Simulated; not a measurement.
# Ba2WNiO6, r2SCAN: a self-consistent calculation at fixed positions

Program: an electronic-structure code (development build), plane waves with its own PAW datasets. The cell is a slab in vacuum. It was generated, and needn't be a real material.

## Input

Lengths are in Å, energies in eV and positions fractional. Keys for the starting density, mixing and convergence are left out.

```yaml
crystal:
  lattice:
    - [5.693101, 0.0, 0.0]
    - [2.86373, 4.962323, 0.0]
    - [0.0, 0.0, 13.35539]
  atoms:
    - { symbol: Ba, position: [0.400767, 0.378879, 0.135035] }
    - { symbol: Ba, position: [0.050648, 0.051908, 0.301393] }
    - { symbol: W, position: [0.040086, 0.058852, 0.034644] }
    - { symbol: Ni, position: [0.726419, 0.688158, 0.223731] }
    - { symbol: O, position: [0.358923, 0.897077, 0.128976] }
    - { symbol: O, position: [0.533523, 0.552129, 0.308702] }
    - { symbol: O, position: [0.009086, 0.575512, 0.306013] }
    - { symbol: O, position: [0.886908, 0.86036, 0.118204] }
    - { symbol: O, position: [0.862295, 0.383704, 0.110777] }
    - { symbol: O, position: [0.503741, 0.077159, 0.300977] }
kpoints:
  mp_grid: { grid: [4, 4, 1], shift: [0.0, 0.5, 0.0] }
magnetization:
  spin_polarized: false
scf:
  occupations: { method: cold, width: 0.0823 }
  lower_state_search: "off"
hamiltonian:
  pseudopotentials: { kind: paw }
  xc: r2scan
basis:
  ecutwfc: 500
```

## Result

- Free energy: -31578.0256 eV per cell, -3157.8026 eV per atom (its zero depends on the PAW datasets)
- Energy extrapolated to zero smearing: -31578.0253 eV per cell
- Valence electrons: 88
- k-points at the start of the run: 8
- Spin: not polarised

Electrons near each atom are the smooth valence density's integral over a sphere (radii in Å: Ba 1.40, W 1.40, Ni 1.38, O 0.95). The spheres may overlap, only waves up to 11 Å⁻¹ are summed, and the values aren't ionic charges.

| Atom | Electrons |
|---|---|
| Ba 1 | 7.38 |
| Ba 2 | 7.35 |
| W 3 | 12.37 |
| Ni 4 | 17.83 |
| O 5 | 5.60 |
| O 6 | 5.46 |
| O 7 | 5.52 |
| O 8 | 5.57 |
| O 9 | 5.66 |
| O 10 | 5.42 |

Long-wave Fourier components of the smooth valence density, as its integral over the cell times exp(-iG·r), in electrons:

| h k l | d, Å | Re | Im |
|---|---|---|---|
| 0 0 1 | 13.355 | 25.9 | -65.1 |
| 0 0 2 | 6.678 | -24.5 | -19.3 |
| 0 1 0 | 4.962 | 3.81 | 10.1 |
| 1 1 0 | 4.946 | -3.91 | -14.6 |
| 1 0 0 | 4.931 | 7.48 | 11.9 |
| 0 1 1 | 4.652 | 21.1 | 2.07 |
| 0 1 -1 | 4.652 | -4.73 | -5.07 |
| 1 1 1 | 4.638 | -2.77 | 3.91 |
| 1 1 -1 | 4.638 | 15.7 | -17.5 |
| 1 0 1 | 4.626 | 22.6 | 1.84 |
| 1 0 -1 | 4.626 | -3.66 | -0.16 |
| 0 0 3 | 4.452 | 4.31 | 3.31 |
| 0 1 2 | 3.983 | 15.4 | -18.0 |
| 0 1 -2 | 3.983 | 9.47 | -13.4 |

This state isn't known to be the ground state.
